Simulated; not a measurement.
# Ni2Ag4O4, r2SCAN: a self-consistent calculation at fixed positions

Program: an electronic-structure code (development build), plane waves with its own PAW datasets. The cell is a slab in vacuum. It was generated, and needn't be a real material.

## Input

Lengths are in Å, energies in eV and positions fractional. Keys for the starting density, mixing and convergence are left out.

```yaml
crystal:
  lattice:
    - [2.857657, 0.0, 0.0]
    - [0.099523, 7.920362, 0.0]
    - [0.0, 0.0, 21.28679139]
  atoms:
    - { symbol: Ni, position: [0.220618, 0.994305, 0.42263429] }
    - { symbol: Ni, position: [0.782581, 0.876878, 0.53755046] }
    - { symbol: Ag, position: [0.247352, 0.577032, 0.47486658] }
    - { symbol: Ag, position: [0.831413, 0.519584, 0.58465377] }
    - { symbol: Ag, position: [0.288926, 0.223793, 0.60069135] }
    - { symbol: Ag, position: [0.808518, 0.285953, 0.50592164] }
    - { symbol: O, position: [0.792259, 0.10153, 0.39930865] }
    - { symbol: O, position: [0.302034, 0.032003, 0.53008087] }
    - { symbol: O, position: [0.68729, 0.826886, 0.4472719] }
    - { symbol: O, position: [0.331469, 0.744785, 0.58053208] }
kpoints:
  mp_grid: { grid: [6, 3, 1], shift: [0.0, 0.0, 0.0] }
magnetization:
  spin_polarized: false
scf:
  occupations: { method: fermi_dirac }
  lower_state_search: "off"
hamiltonian:
  pseudopotentials: { kind: paw }
  xc: r2scan
efield:
  axis: 3
  dipole_correction: true
  amplitude: -0.132
basis:
  ecutwfc: 500
```

## Result

- Free energy: -44370.6380 eV per cell, -4437.0638 eV per atom (its zero depends on the PAW datasets)
- Energy extrapolated to zero smearing: -44370.5358 eV per cell
- Valence electrons: 136
- k-points at the start of the run: 10
- Spin: not polarised

Electrons near each atom are the smooth valence density's integral over a sphere (radii in Å: Ni 1.38, Ag 1.40, O 0.95). The spheres may overlap, only waves up to 11 Å⁻¹ are summed, and the values aren't ionic charges.

| Atom | Electrons |
|---|---|
| Ni 1 | 18.90 |
| Ni 2 | 18.25 |
| Ag 3 | 18.03 |
| Ag 4 | 18.21 |
| Ag 5 | 18.25 |
| Ag 6 | 18.26 |
| O 7 | 5.77 |
| O 8 | 5.68 |
| O 9 | 5.60 |
| O 10 | 5.59 |

Long-wave Fourier components of the smooth valence density, as the integral over the cell of the density times exp(-iG·r), in electrons:

| h k l | d, Å | Re | Im |
|---|---|---|---|
| 0 0 1 | 21.287 | -123 | 12.8 |
| 0 0 2 | 10.643 | 90.3 | -20.6 |
| 0 1 0 | 7.920 | 7.65 | -5.55 |
| 0 1 1 | 7.423 | -0.71 | -9.41 |
| 0 1 -1 | 7.423 | -11.9 | 15.8 |
| 0 0 3 | 7.096 | -48.0 | 20.9 |
| 0 1 2 | 6.354 | -5.93 | 22.6 |
| 0 1 -2 | 6.354 | 11.4 | -17.8 |
| 0 0 4 | 5.322 | 9.35 | -14.6 |
| 0 1 3 | 5.285 | 10.0 | -27.4 |
| 0 1 -3 | 5.285 | -5.91 | 12.0 |
| 0 1 4 | 4.417 | -11.0 | 20.1 |
| 0 1 -4 | 4.417 | -2.46 | -1.72 |
| 0 0 5 | 4.257 | 15.6 | 5.17 |

This state isn't known to be the ground state. Spin polarisation was switched off, and a magnetic state may lie much lower.
